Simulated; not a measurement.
# Cu3SbSe4, PBE: a self-consistent calculation at fixed positions

Program: an electronic-structure code (development build), plane waves with its own PAW datasets. The cell is strained, with displaced atoms. It was generated, and needn't be a real material.

## Input

Lengths are in Å, energies in eV and positions fractional. Keys for the starting density, mixing and convergence are left out.

```yaml
crystal:
  lattice:
    - [0.081095, 5.602586, -0.124693]
    - [5.669909, 0.081095, 0.036041]
    - [2.839595, 2.966073, -5.673195]
  atoms:
    - { symbol: Cu, position: [0.518421, 0.452513, 0.011869] }
    - { symbol: Sb, position: [0.981142, 0.00469, 0.990401] }
    - { symbol: Se, position: [0.629976, 0.624792, 0.23333] }
    - { symbol: Se, position: [0.365426, 0.873527, 0.744425] }
    - { symbol: Se, position: [0.10455, 0.125104, 0.296603] }
    - { symbol: Se, position: [0.865161, 0.383103, 0.727892] }
    - { symbol: Cu, position: [0.773225, 0.256347, 0.486773] }
    - { symbol: Cu, position: [0.235395, 0.782922, 0.499306] }
kpoints:
  mp_grid: { grid: [4, 4, 3], shift: [0.5, 0.5, 0.0] }
magnetization:
  spin_polarized: false
scf:
  occupations: { method: fermi_dirac }
  lower_state_search: "off"
hamiltonian:
  pseudopotentials: { kind: paw }
  xc: pbe
basis:
  ecutwfc: 420
```

## Result

- Free energy: -48236.4227 eV per cell, -6029.5528 eV per atom (its zero depends on the PAW datasets)
- Energy extrapolated to zero smearing: -48236.3903 eV per cell
- Valence electrons: 136
- k-points at the start of the run: 24
- Spin: not polarised

Electrons near each atom are the smooth valence density's integral over a sphere (radii in Å: Cu 1.40, Sb 1.40, Se 1.40). The spheres may overlap, only waves up to 11 Å⁻¹ are summed, and the values aren't ionic charges.

| Atom | Electrons |
|---|---|
| Cu 1 | 18.61 |
| Sb 2 | 13.25 |
| Se 3 | 15.19 |
| Se 4 | 15.13 |
| Se 5 | 15.38 |
| Se 6 | 15.26 |
| Cu 7 | 18.95 |
| Cu 8 | 18.68 |

Long-wave Fourier components of the smooth valence density, as its integral over the cell times exp(-iG·r), in electrons:

| h k l | d, Å | Re | Im |
|---|---|---|---|
| 0 0 1 | 5.624 | -10.0 | -1.56 |
| 1 0 1 | 5.102 | -10.8 | 6.56 |
| 0 1 0 | 5.090 | -2.13 | -5.14 |
| 0 1 1 | 5.034 | -12.0 | 1.56 |
| 1 0 0 | 4.924 | 0.33 | 4.84 |
| 1 1 1 | 4.042 | -5.58 | 11.2 |
| 1 -1 0 | 3.925 | -6.27 | -8.79 |
| 1 1 2 | 3.318 | 52.9 | 44.8 |
| 1 -1 1 | 3.282 | 54.9 | -46.4 |
| 1 1 0 | 3.248 | 55.9 | -46.5 |
| 1 0 2 | 3.181 | 3.31 | 9.16 |
| 1 -1 -1 | 3.159 | 49.1 | 41.2 |
| 0 1 -1 | 3.147 | -8.12 | -2.07 |
| 0 1 2 | 3.108 | 4.93 | 4.24 |

This state isn't known to be the ground state.
